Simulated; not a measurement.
# N2Ti2I2F, PBE: a self-consistent calculation at fixed positions

Program: an electronic-structure code (development build), plane waves with its own PAW datasets. The cell is a crystal's, with a point defect. It was generated, and needn't be a real material.

## Input

Lengths are in Å, energies in eV and positions fractional. Keys for the starting density, mixing and convergence are left out.

```yaml
crystal:
  lattice:
    - [4.047782, 0.002928, -0.000304]
    - [0.002611, 3.607869, 0.001393]
    - [-0.00069, 0.003549, 9.200538]
  atoms:
    - { symbol: "N", position: [0.98695, 0.051244, 0.982019] }
    - { symbol: "N", position: [0.484288, 0.505865, 0.028199] }
    - { symbol: Ti, position: [0.960289, 0.505971, 0.059451], spin: 1.0 }
    - { symbol: Ti, position: [0.48479, 0.968236, 0.914448], spin: 1.0 }
    - { symbol: I, position: [0.016571, 0.977173, 0.304341] }
    - { symbol: I, position: [0.478577, 0.450808, 0.700849] }
    - { symbol: F, position: [0.510743, 0.425522, 0.373093] }
kpoints:
  mp_grid: { grid: [5, 5, 2], shift: [0.5, 0.0, 0.0] }
magnetization:
  spin_polarized: true
scf:
  occupations: { method: fermi_dirac }
hamiltonian:
  pseudopotentials: { kind: paw }
  xc: pbe
basis:
  ecutwfc: 420
```

## Result

- Free energy: -21605.0625 eV per cell, -3086.4375 eV per atom (its zero depends on the PAW datasets)
- Energy extrapolated to zero smearing: -21605.0231 eV per cell
- Valence electrons: 75
- k-points at the start of the run: 26
- Spin: collinear
- Total spin moment of the cell: about 0.7 μB

Electrons near each atom are the smooth valence density's integral over a sphere (radii in Å: N 1.02, Ti 1.40, I 1.40, F 0.96). The spheres may overlap, only waves up to 11 Å⁻¹ are summed, and the values aren't ionic charges. The spin moments are the program's own, from other spheres that don't overlap.

| Atom | Electrons | Spin moment, μB |
|---|---|---|
| N 1 | 5.01 | 0.01 |
| N 2 | 4.93 | 0.01 |
| Ti 3 | 11.75 | 0.00 |
| Ti 4 | 11.29 | 0.00 |
| I 5 | 14.94 | 0.24 |
| I 6 | 15.17 | 0.00 |
| F 7 | 6.57 | 0.23 |

Long-wave Fourier components of the smooth valence density, as its integral over the cell times exp(-iG·r), in electrons:

| h k l | d, Å | Re | Im |
|---|---|---|---|
| 0 0 1 | 9.200 | 14.5 | -3.42 |
| 0 0 2 | 4.600 | -1.76 | 8.37 |
| 1 0 0 | 4.048 | -6.43 | -1.26 |
| 1 0 -1 | 3.705 | 2.57 | 25.7 |
| 1 0 1 | 3.705 | 5.98 | -22.2 |
| 0 1 0 | 3.608 | -5.38 | -3.74 |
| 0 1 1 | 3.360 | 4.69 | -5.90 |
| 0 1 -1 | 3.358 | -0.01 | 11.6 |
| 0 0 3 | 3.067 | 30.2 | -4.58 |
| 1 0 -2 | 3.039 | 1.28 | 5.51 |
| 1 0 2 | 3.039 | 3.59 | 0.33 |
| 0 1 2 | 2.840 | -2.46 | 20.3 |
| 0 1 -2 | 2.838 | -0.75 | -17.6 |
| 1 1 0 | 2.695 | 15.6 | 2.39 |

This state isn't known to be the ground state.
